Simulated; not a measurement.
# Nb2TiMn3Si3, a composed functional: a self-consistent calculation at fixed positions

Program: an electronic-structure code (development build), plane waves with its own PAW datasets. The cell is a crystal's, with a point defect. It was generated, and needn't be a real material.

## Input

Lengths are in Å, energies in eV and positions fractional. Keys for the starting density, mixing and convergence are left out.

```yaml
crystal:
  lattice:
    - [6.143816, 0.136549, 0.09981]
    - [-2.953653, 5.348271, -0.169843]
    - [0.055272, -0.076693, 3.414756]
  atoms:
    - { symbol: Nb, position: [0.577374, 0.996155, 0.50951] }
    - { symbol: Ti, position: [0.40492, 0.41239, 0.480706] }
    - { symbol: Nb, position: [0.002019, 0.582341, 0.498907] }
    - { symbol: Mn, position: [0.252214, 0.004819, 0.018852] }
    - { symbol: Mn, position: [0.761611, 0.759352, 0.990822] }
    - { symbol: Mn, position: [0.006374, 0.237997, 0.998807] }
    - { symbol: Si, position: [0.337617, 0.675112, 0.019031] }
    - { symbol: Si, position: [0.660332, 0.340043, 0.987211] }
    - { symbol: Si, position: [0.002889, 0.009463, 0.523461] }
kpoints:
  mp_grid: { grid: [4, 4, 5], shift: [0.0, 0.5, 0.5] }
magnetization:
  spin_polarized: false
scf:
  occupations: { method: fermi_dirac }
  lower_state_search: "off"
hamiltonian:
  pseudopotentials: { kind: paw }
  xc: { exchange: r2scan, correlation: pbe }
basis:
  ecutwfc: 500
```

## Result

- Free energy: -25261.2095 eV per cell, -2806.8011 eV per atom (its zero depends on the PAW datasets)
- Energy extrapolated to zero smearing: -25261.1168 eV per cell
- Valence electrons: 95
- k-points at the start of the run: 40
- Spin: not polarised

Electrons near each atom are the smooth valence density's integral over a sphere (radii in Å: Nb 1.40, Ti 1.40, Mn 1.40, Si 1.40). The spheres may overlap, only waves up to 11 Å⁻¹ are summed, and the values aren't ionic charges.

| Atom | Electrons |
|---|---|
| Nb 1 | 11.65 |
| Ti 2 | 11.26 |
| Nb 3 | 11.59 |
| Mn 4 | 15.36 |
| Mn 5 | 15.24 |
| Mn 6 | 15.37 |
| Si 7 | 4.34 |
| Si 8 | 4.23 |
| Si 9 | 4.68 |

Long-wave Fourier components of the smooth valence density, as its integral over the cell times exp(-iG·r), in electrons:

| h k l | d, Å | Re | Im |
|---|---|---|---|
| 1 0 0 | 5.444 | 6.77 | -1.58 |
| 0 1 0 | 5.408 | 7.86 | -0.29 |
| 1 -1 0 | 5.237 | 7.05 | 0.23 |
| 0 0 1 | 3.411 | 11.8 | -0.98 |
| 1 1 0 | 3.172 | -16.4 | -6.61 |
| 2 -1 0 | 3.068 | -12.7 | 7.62 |
| 1 -2 0 | 3.049 | -14.7 | -5.71 |
| 0 1 -1 | 2.946 | 15.6 | -0.12 |
| 1 -1 1 | 2.927 | 12.7 | -1.00 |
| 1 0 1 | 2.900 | 11.1 | 1.31 |
| 1 0 -1 | 2.881 | 16.5 | -0.03 |
| 0 1 1 | 2.827 | 13.8 | 0.27 |
| 1 -1 -1 | 2.794 | 14.9 | -0.20 |
| 2 0 0 | 2.722 | 2.25 | 1.99 |

This state isn't known to be the ground state.
